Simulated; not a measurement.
# Hg2Bi4O8Be, PBE: a self-consistent calculation at fixed positions

Program: an electronic-structure code (development build), plane waves with its own PAW datasets. The cell is a crystal's, with a point defect. It was generated, and needn't be a real material.

## Input

Lengths are in Å, energies in eV and positions fractional. Keys for the starting density, mixing and convergence are left out.

```yaml
crystal:
  lattice:
    - [-0.004688, -0.029335, 6.104447]
    - [4.613731, -4.719379, 3.070209]
    - [4.527618, 4.628578, -3.077051]
  atoms:
    - { symbol: Hg, position: [0.176373, 0.998981, 0.998926] }
    - { symbol: Hg, position: [0.668107, 0.999074, 0.993384] }
    - { symbol: Bi, position: [0.321484, 0.84229, 0.497988] }
    - { symbol: Bi, position: [0.164633, 0.504382, 0.834066] }
    - { symbol: Bi, position: [0.678787, 0.158771, 0.500614] }
    - { symbol: Bi, position: [0.817934, 0.506848, 0.156426] }
    - { symbol: O, position: [0.853867, 0.896818, 0.305308] }
    - { symbol: O, position: [0.734981, 0.704655, 0.886277] }
    - { symbol: O, position: [0.455427, 0.109286, 0.695687] }
    - { symbol: O, position: [0.547569, 0.30752, 0.104978] }
    - { symbol: O, position: [0.252053, 0.109297, 0.307172] }
    - { symbol: O, position: [0.362611, 0.692894, 0.097588] }
    - { symbol: O, position: [0.065357, 0.893967, 0.697083] }
    - { symbol: O, position: [0.961202, 0.310574, 0.895707] }
    - { symbol: Be, position: [0.709139, 0.497554, 0.482583] }
kpoints:
  mp_grid: { grid: [4, 3, 3], shift: [0.0, 0.0, 0.5] }
magnetization:
  spin_polarized: false
scf:
  occupations: { method: fermi_dirac }
  lower_state_search: "off"
hamiltonian:
  pseudopotentials: { kind: paw }
  xc: pbe
basis:
  ecutwfc: 420
```

## Result

- Free energy: -81830.6638 eV per cell, -5455.3776 eV per atom (its zero depends on the PAW datasets)
- Energy extrapolated to zero smearing: -81830.5908 eV per cell
- Valence electrons: 150
- k-points at the start of the run: 19
- Spin: not polarised

Electrons near each atom are the smooth valence density's integral over a sphere (radii in Å: Hg 1.40, Bi 1.40, O 0.95, Be 1.31). The spheres may overlap, only waves up to 11 Å⁻¹ are summed, and the values aren't ionic charges.

| Atom | Electrons |
|---|---|
| Hg 1 | 18.84 |
| Hg 2 | 18.87 |
| Bi 3 | 12.59 |
| Bi 4 | 12.56 |
| Bi 5 | 12.60 |
| Bi 6 | 12.56 |
| O 7 | 5.55 |
| O 8 | 5.55 |
| O 9 | 5.54 |
| O 10 | 5.53 |
| O 11 | 5.52 |
| O 12 | 5.56 |
| O 13 | 5.57 |
| O 14 | 5.53 |
| Be 15 | 1.53 |

Long-wave Fourier components of the smooth valence density, as its integral over the cell times exp(-iG·r), in electrons:

| h k l | d, Å | Re | Im |
|---|---|---|---|
| 0 1 0 | 6.590 | 32.8 | 0.93 |
| 0 0 1 | 6.461 | 32.4 | 1.48 |
| 1 1 -1 | 5.128 | -1.16 | 0.90 |
| 1 0 0 | 5.084 | -1.35 | 0.85 |
| 1 0 -1 | 5.080 | -2.48 | -1.96 |
| 1 1 0 | 5.072 | 0.08 | -2.14 |
| 0 1 -1 | 4.659 | -1.37 | 0.37 |
| 0 1 1 | 4.570 | -1.99 | 1.39 |
| 1 2 -1 | 3.464 | -19.8 | -10.0 |
| 1 -1 0 | 3.439 | -19.1 | -10.2 |
| 1 1 -2 | 3.428 | 20.6 | 8.42 |
| 1 2 0 | 3.428 | 19.7 | 10.6 |
| 1 -1 -1 | 3.419 | 20.4 | 11.9 |
| 1 0 1 | 3.399 | 17.5 | 8.65 |

This state isn't known to be the ground state.
